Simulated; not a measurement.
# Fe10Si6, r2SCAN: a self-consistent calculation at fixed positions

Program: an electronic-structure code (development build), plane waves with its own PAW datasets. The cell matches entry 9014280 of the Crystallography Open Database, at 1.027 times its volume per atom.

## Input

Lengths are in Å, energies in eV and positions fractional. Keys for the starting density, mixing and convergence are left out.

```yaml
crystal:
  lattice:
    - [6.80825563, 0.0, 0.0]
    - [-3.40412782, 5.89612576, 0.0]
    - [0.0, 0.0, 4.75867524]
  atoms:
    - { symbol: Fe, position: [0.33333, 0.66667, 0.0] }
    - { symbol: Fe, position: [0.66666, 0.33333, 0.5] }
    - { symbol: Fe, position: [0.66667, 0.33333, 0.0] }
    - { symbol: Fe, position: [0.33334, 0.66667, 0.5] }
    - { symbol: Fe, position: [0.2371, 0.0, 0.25] }
    - { symbol: Fe, position: [0.2371, 0.2371, 0.75] }
    - { symbol: Fe, position: [0.0, 0.2371, 0.25] }
    - { symbol: Fe, position: [0.7629, 0.0, 0.75] }
    - { symbol: Fe, position: [0.7629, 0.7629, 0.25] }
    - { symbol: Fe, position: [0.0, 0.7629, 0.75] }
    - { symbol: Si, position: [0.603, 0.0, 0.25] }
    - { symbol: Si, position: [0.603, 0.603, 0.75] }
    - { symbol: Si, position: [0.0, 0.603, 0.25] }
    - { symbol: Si, position: [0.397, 0.0, 0.75] }
    - { symbol: Si, position: [0.397, 0.397, 0.25] }
    - { symbol: Si, position: [0.0, 0.397, 0.75] }
kpoints:
  mp_grid: { grid: [3, 3, 4], shift: [0.0, 0.0, 0.0] }
magnetization:
  spin_polarized: false
scf:
  occupations: { method: fermi_dirac }
  lower_state_search: "off"
hamiltonian:
  pseudopotentials: { kind: paw }
  xc: r2scan
basis:
  ecutwfc: 500
```

## Result

- Free energy: -48691.2775 eV per cell, -3043.2048 eV per atom (its zero depends on the PAW datasets)
- Energy extrapolated to zero smearing: -48690.8825 eV per cell
- Valence electrons: 184
- k-points at the start of the run: 9
- Spin: not polarised

Electrons near each atom are the smooth valence density's integral over a sphere (radii in Å: Fe 1.40, Si 1.40). The spheres may overlap, only waves up to 11 Å⁻¹ are summed, and the values aren't ionic charges.

| Atom | Electrons |
|---|---|
| Fe 1 | 16.37 |
| Fe 2 | 16.37 |
| Fe 3 | 16.37 |
| Fe 4 | 16.37 |
| Fe 5 | 15.83 |
| Fe 6 | 15.83 |
| Fe 7 | 15.83 |
| Fe 8 | 15.83 |
| Fe 9 | 15.83 |
| Fe 10 | 15.83 |
| Si 11 | 3.91 |
| Si 12 | 3.91 |
| Si 13 | 3.91 |
| Si 14 | 3.91 |
| Si 15 | 3.91 |
| Si 16 | 3.91 |

Long-wave Fourier components of the smooth valence density, as its integral over the cell times exp(-iG·r), in electrons:

| h k l | d, Å | Re | Im |
|---|---|---|---|
| 0 1 0 | 5.896 | 1.31 | 0.00 |
| 1 -1 0 | 5.896 | 1.31 | 0.00 |
| 1 0 0 | 5.896 | 1.31 | 0.00 |
| 1 1 0 | 3.404 | 25.1 | 0.00 |
| 1 -2 0 | 3.404 | 25.1 | 0.00 |
| 2 -1 0 | 3.404 | 25.1 | 0.00 |
| 0 2 0 | 2.948 | -41.8 | 0.00 |
| 2 -2 0 | 2.948 | -41.8 | 0.00 |
| 2 0 0 | 2.948 | -41.8 | 0.00 |
| 1 1 1 | 2.769 | -36.4 | 0.00 |
| 1 1 -1 | 2.769 | 36.4 | 0.00 |
| 1 -2 1 | 2.769 | -36.4 | 0.00 |
| 1 -2 -1 | 2.769 | 36.4 | 0.00 |
| 2 -1 1 | 2.769 | 36.4 | 0.00 |

This state isn't known to be the ground state.
